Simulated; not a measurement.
# FTe, a composed functional: a self-consistent calculation at fixed positions

Program: an electronic-structure code (development build), plane waves with its own PAW datasets. The cell is a known structure type with other elements put in, at an estimated volume. It was generated, and needn't be a real material.

## Input

Lengths are in Å, energies in eV and positions fractional. Keys for the starting density, mixing and convergence are left out.

```yaml
crystal:
  lattice:
    - [0.0, 2.859907, 2.859907]
    - [2.859907, 0.0, 2.859907]
    - [2.859907, 2.859907, 0.0]
  atoms:
    - { symbol: F, position: [0.0, 0.0, 0.0] }
    - { symbol: Te, position: [0.25, 0.25, 0.25] }
kpoints:
  mp_grid: { grid: [5, 5, 5], shift: [0.0, 0.0, 0.0] }
magnetization:
  spin_polarized: false
scf:
  occupations: { method: fermi_dirac, width: 0.0113 }
  lower_state_search: "off"
hamiltonian:
  pseudopotentials: { kind: paw }
  xc: { exchange: r2scan, correlation: pbesol }
basis:
  ecutwfc: 500
```

## Result

- Free energy: -7812.4338 eV per cell, -3906.2169 eV per atom (its zero depends on the PAW datasets)
- Energy extrapolated to zero smearing: -7812.4325 eV per cell
- Valence electrons: 23
- k-points at the start of the run: 10
- Spin: not polarised

Electrons near each atom are the smooth valence density's integral over a sphere (radii in Å: F 0.96, Te 1.40). The spheres may overlap, only waves up to 11 Å⁻¹ are summed, and the values aren't ionic charges.

| Atom | Electrons |
|---|---|
| F 1 | 6.68 |
| Te 2 | 13.66 |

Long-wave Fourier components of the smooth valence density, as its integral over the cell times exp(-iG·r), in electrons:

| h k l | d, Å | Re | Im |
|---|---|---|---|
| 0 1 0 | 3.302 | 5.65 | -9.99 |
| 1 0 0 | 3.302 | 5.65 | -9.99 |
| 0 0 1 | 3.302 | 5.65 | -9.99 |
| 1 1 1 | 3.302 | 5.65 | 9.99 |
| 0 1 1 | 2.860 | -3.53 | 0.00 |
| 1 0 1 | 2.860 | -3.53 | 0.00 |
| 1 1 0 | 2.860 | -3.53 | 0.00 |
| 0 1 -1 | 2.022 | 10.2 | 0.00 |
| 1 0 -1 | 2.022 | 10.2 | 0.00 |
| 1 1 2 | 2.022 | 10.2 | 0.00 |
| 1 2 1 | 2.022 | 10.2 | 0.00 |
| 1 -1 0 | 2.022 | 10.2 | 0.00 |
| 2 1 1 | 2.022 | 10.2 | 0.00 |
| 0 2 1 | 1.725 | 3.32 | 4.89 |

This state isn't known to be the ground state.
